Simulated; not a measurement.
# Pd4Sm4Pb2, r2SCAN: a self-consistent calculation at fixed positions

Program: an electronic-structure code (development build), plane waves with its own PAW datasets. The cell matches entry 1532873 of the Crystallography Open Database, at 1.009 times its volume per atom.

## Input

Lengths are in Å, energies in eV and positions fractional. Keys for the starting density, mixing and convergence are left out.

```yaml
crystal:
  lattice:
    - [7.832045, 0.0, 0.0]
    - [0.0, 7.832045, 0.0]
    - [0.0, 0.0, 3.769581]
  atoms:
    - { symbol: Pd, position: [0.3745, 0.8745, 0.0] }
    - { symbol: Pd, position: [0.1255, 0.3745, 0.0] }
    - { symbol: Pd, position: [0.6255, 0.1255, 0.0] }
    - { symbol: Pd, position: [0.8745, 0.6255, 0.0] }
    - { symbol: Sm, position: [0.176, 0.676, 0.5] }
    - { symbol: Sm, position: [0.324, 0.176, 0.5] }
    - { symbol: Sm, position: [0.824, 0.324, 0.5] }
    - { symbol: Sm, position: [0.676, 0.824, 0.5] }
    - { symbol: Pb, position: [0.0, 0.0, 0.0] }
    - { symbol: Pb, position: [0.5, 0.5, 0.0] }
kpoints:
  mp_grid: { grid: [3, 3, 5], shift: [0.5, 0.5, 0.0] }
magnetization:
  spin_polarized: false
scf:
  occupations: { method: methfessel_paxton, width: 0.0758 }
hamiltonian:
  pseudopotentials: { kind: paw }
  xc: r2scan
basis:
  ecutwfc: 500
```

## Result

- Free energy: -84805.1475 eV per cell, -8480.5148 eV per atom (its zero depends on the PAW datasets)
- Energy extrapolated to zero smearing: -84805.1553 eV per cell
- Valence electrons: 164
- k-points at the start of the run: 23 (the crystal's symmetry wasn't imposed)
- Spin: not polarised

Electrons near each atom are the smooth valence density's integral over a sphere (radii in Å: Pd 1.40, Sm 1.40, Pb 1.40). The spheres may overlap, only waves up to 11 Å⁻¹ are summed, and the values aren't ionic charges.

| Atom | Electrons |
|---|---|
| Pd 1 | 17.40 |
| Pd 2 | 17.40 |
| Pd 3 | 17.40 |
| Pd 4 | 17.40 |
| Sm 5 | 13.75 |
| Sm 6 | 13.75 |
| Sm 7 | 13.75 |
| Sm 8 | 13.75 |
| Pb 9 | 12.12 |
| Pb 10 | 12.12 |

Long-wave Fourier components of the smooth valence density, as its integral over the cell times exp(-iG·r), in electrons:

| h k l | d, Å | Re | Im |
|---|---|---|---|
| 1 1 0 | 5.538 | -18.9 | 0.00 |
| 1 -1 0 | 5.538 | -18.9 | 0.00 |
| 0 2 0 | 3.916 | -7.13 | 0.00 |
| 2 0 0 | 3.916 | -7.14 | 0.00 |
| 0 0 1 | 3.770 | 31.1 | 0.00 |
| 1 2 0 | 3.503 | 8.54 | 0.00 |
| 1 -2 0 | 3.503 | -8.54 | 0.00 |
| 2 1 0 | 3.503 | -8.54 | 0.00 |
| 2 -1 0 | 3.503 | 8.54 | 0.00 |
| 1 1 1 | 3.116 | -1.10 | 0.00 |
| 1 1 -1 | 3.116 | -1.10 | 0.00 |
| 1 -1 1 | 3.116 | -1.10 | 0.00 |
| 1 -1 -1 | 3.116 | -1.10 | 0.00 |
| 2 2 0 | 2.769 | 25.2 | 0.00 |

This state isn't known to be the ground state.
